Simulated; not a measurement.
# Ru6Tm2B4, r2SCAN +U: a self-consistent calculation at fixed positions

Program: an electronic-structure code (development build), plane waves with its own PAW datasets. The cell is strained, with displaced atoms. It was generated, and needn't be a real material.

## Input

Lengths are in Å, energies in eV and positions fractional. Keys for the starting density, mixing and convergence are left out.

```yaml
crystal:
  lattice:
    - [2.741463, 4.655843, 0.003647]
    - [-2.736916, 4.653217, -0.003799]
    - [0.008214, -9.7e-05, 6.080705]
  atoms:
    - { symbol: Ru, position: [0.502804, 0.510012, 0.274382] }
    - { symbol: Ru, position: [0.454664, 0.567333, 0.733169] }
    - { symbol: Ru, position: [0.514507, 0.94955, 0.194803] }
    - { symbol: Ru, position: [0.49762, 0.021781, 0.711018] }
    - { symbol: Ru, position: [0.985148, 0.503449, 0.247375] }
    - { symbol: Ru, position: [0.009169, 0.518514, 0.720262] }
    - { symbol: Tm, position: [0.040522, 0.95146, 0.959326] }
    - { symbol: Tm, position: [0.043263, 0.031599, 0.476247] }
    - { symbol: B, position: [0.335311, 0.365027, 0.997732] }
    - { symbol: B, position: [0.300905, 0.324325, 0.461726] }
    - { symbol: B, position: [0.664521, 0.643312, 0.96674] }
    - { symbol: B, position: [0.677721, 0.715257, 0.48234] }
kpoints:
  mp_grid: { grid: [4, 4, 3], shift: [0.5, 0.5, 0.0] }
magnetization:
  spin_polarized: false
scf:
  occupations: { method: fermi_dirac }
hamiltonian:
  pseudopotentials: { kind: paw }
  xc: r2scan
  hubbard:
    projectors: all-electron-ortho-atomic
    sites: [{ species: Tm, l: f, u_eff: 6.71 }]
basis:
  ecutwfc: 500
```

## Result

- Free energy: -61813.3738 eV per cell, -5151.1145 eV per atom (its zero depends on the PAW datasets)
- Energy extrapolated to zero smearing: -61813.2357 eV per cell
- Valence electrons: 154
- k-points at the start of the run: 24
- Spin: not polarised

Electrons near each atom are the smooth valence density's integral over a sphere (radii in Å: Ru 1.40, Tm 1.40, B 1.15). The spheres may overlap, only waves up to 11 Å⁻¹ are summed, and the values aren't ionic charges.

| Atom | Electrons |
|---|---|
| Ru 1 | 15.62 |
| Ru 2 | 15.73 |
| Ru 3 | 15.72 |
| Ru 4 | 15.64 |
| Ru 5 | 15.76 |
| Ru 6 | 15.64 |
| Tm 7 | 20.99 |
| Tm 8 | 21.01 |
| B 9 | 2.91 |
| B 10 | 3.34 |
| B 11 | 3.32 |
| B 12 | 3.46 |

Eigenvalues of the Hubbard occupation matrices (for one spin):

- Tm 7 4f: 0.12 1.00 1.00 1.00 1.00 1.00 1.00
- Tm 8 4f: 0.11 1.00 1.00 1.00 1.00 1.00 1.00

Long-wave Fourier components of the smooth valence density, as its integral over the cell times exp(-iG·r), in electrons:

| h k l | d, Å | Re | Im |
|---|---|---|---|
| 0 0 1 | 6.081 | -5.06 | 2.09 |
| 1 0 0 | 4.723 | 7.82 | -12.1 |
| 0 1 0 | 4.719 | 7.49 | 12.5 |
| 1 1 0 | 4.654 | 6.21 | -10.3 |
| 1 0 1 | 3.734 | 5.24 | 2.88 |
| 0 1 -1 | 3.732 | 6.26 | 5.52 |
| 1 0 -1 | 3.726 | -7.09 | -0.35 |
| 0 1 1 | 3.724 | 1.27 | 12.8 |
| 1 1 -1 | 3.696 | 7.68 | 5.10 |
| 1 1 1 | 3.696 | -5.78 | 9.57 |
| 0 0 2 | 3.040 | -19.8 | 0.14 |
| 1 -1 0 | 2.739 | 12.7 | -1.60 |
| 2 1 0 | 2.701 | 12.0 | -12.5 |
| 1 2 0 | 2.699 | 14.2 | -2.89 |

This state isn't known to be the ground state.
